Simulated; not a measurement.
# Hf2Ge4, PBE: a self-consistent calculation at fixed positions

Program: an electronic-structure code (development build), plane waves with its own PAW datasets. The cell matches entry 2310673 of the Crystallography Open Database, at 1.019 times its volume per atom.

## Input

Lengths are in Å, energies in eV and positions fractional. Keys for the starting density, mixing and convergence are left out.

```yaml
crystal:
  lattice:
    - [3.839828, 0.0, 0.0]
    - [1.919914, -7.550031, 0.0]
    - [0.0, 0.0, -3.804]
  atoms:
    - { symbol: Hf, position: [0.106, 0.788, 0.75] }
    - { symbol: Hf, position: [0.894, 0.212, 0.25] }
    - { symbol: Ge, position: [0.75, 0.5, 0.75] }
    - { symbol: Ge, position: [0.25, 0.5, 0.25] }
    - { symbol: Ge, position: [0.441, 0.118, 0.75] }
    - { symbol: Ge, position: [0.559, 0.882, 0.25] }
kpoints:
  mp_grid: { grid: [5, 3, 5], shift: [0.5, 0.5, 0.0] }
magnetization:
  spin_polarized: false
scf:
  occupations: { method: fermi_dirac }
  lower_state_search: "off"
hamiltonian:
  pseudopotentials: { kind: paw }
  xc: pbe
basis:
  ecutwfc: 420
```

## Result

- Free energy: -48625.4709 eV per cell, -8104.2451 eV per atom (its zero depends on the PAW datasets)
- Energy extrapolated to zero smearing: -48625.4437 eV per cell
- Valence electrons: 108
- k-points at the start of the run: 24
- Spin: not polarised

Electrons near each atom are the smooth valence density's integral over a sphere (radii in Å: Hf 1.40, Ge 1.40). The spheres may overlap, only waves up to 11 Å⁻¹ are summed, and the values aren't ionic charges.

| Atom | Electrons |
|---|---|
| Hf 1 | 24.00 |
| Hf 2 | 24.00 |
| Ge 3 | 13.06 |
| Ge 4 | 13.06 |
| Ge 5 | 13.15 |
| Ge 6 | 13.15 |

Long-wave Fourier components of the smooth valence density, as its integral over the cell times exp(-iG·r), in electrons:

| h k l | d, Å | Re | Im |
|---|---|---|---|
| 0 1 0 | 7.550 | 4.52 | 0.00 |
| 0 2 0 | 3.775 | -11.6 | 0.00 |
| 1 0 0 | 3.721 | 10.8 | 0.00 |
| 1 1 0 | 3.721 | 10.8 | 0.00 |
| 0 1 1 | 3.397 | -22.4 | 0.00 |
| 0 1 -1 | 3.397 | 22.4 | 0.00 |
| 1 2 0 | 3.053 | -23.2 | 0.00 |
| 1 -1 0 | 3.053 | -23.2 | 0.00 |
| 0 2 1 | 2.679 | 3.40 | 0.00 |
| 0 2 -1 | 2.679 | -3.40 | 0.00 |
| 1 0 1 | 2.660 | 8.17 | 0.00 |
| 1 0 -1 | 2.660 | -8.17 | 0.00 |
| 1 1 1 | 2.660 | -8.17 | 0.00 |
| 1 1 -1 | 2.660 | 8.17 | 0.00 |

This state isn't known to be the ground state.
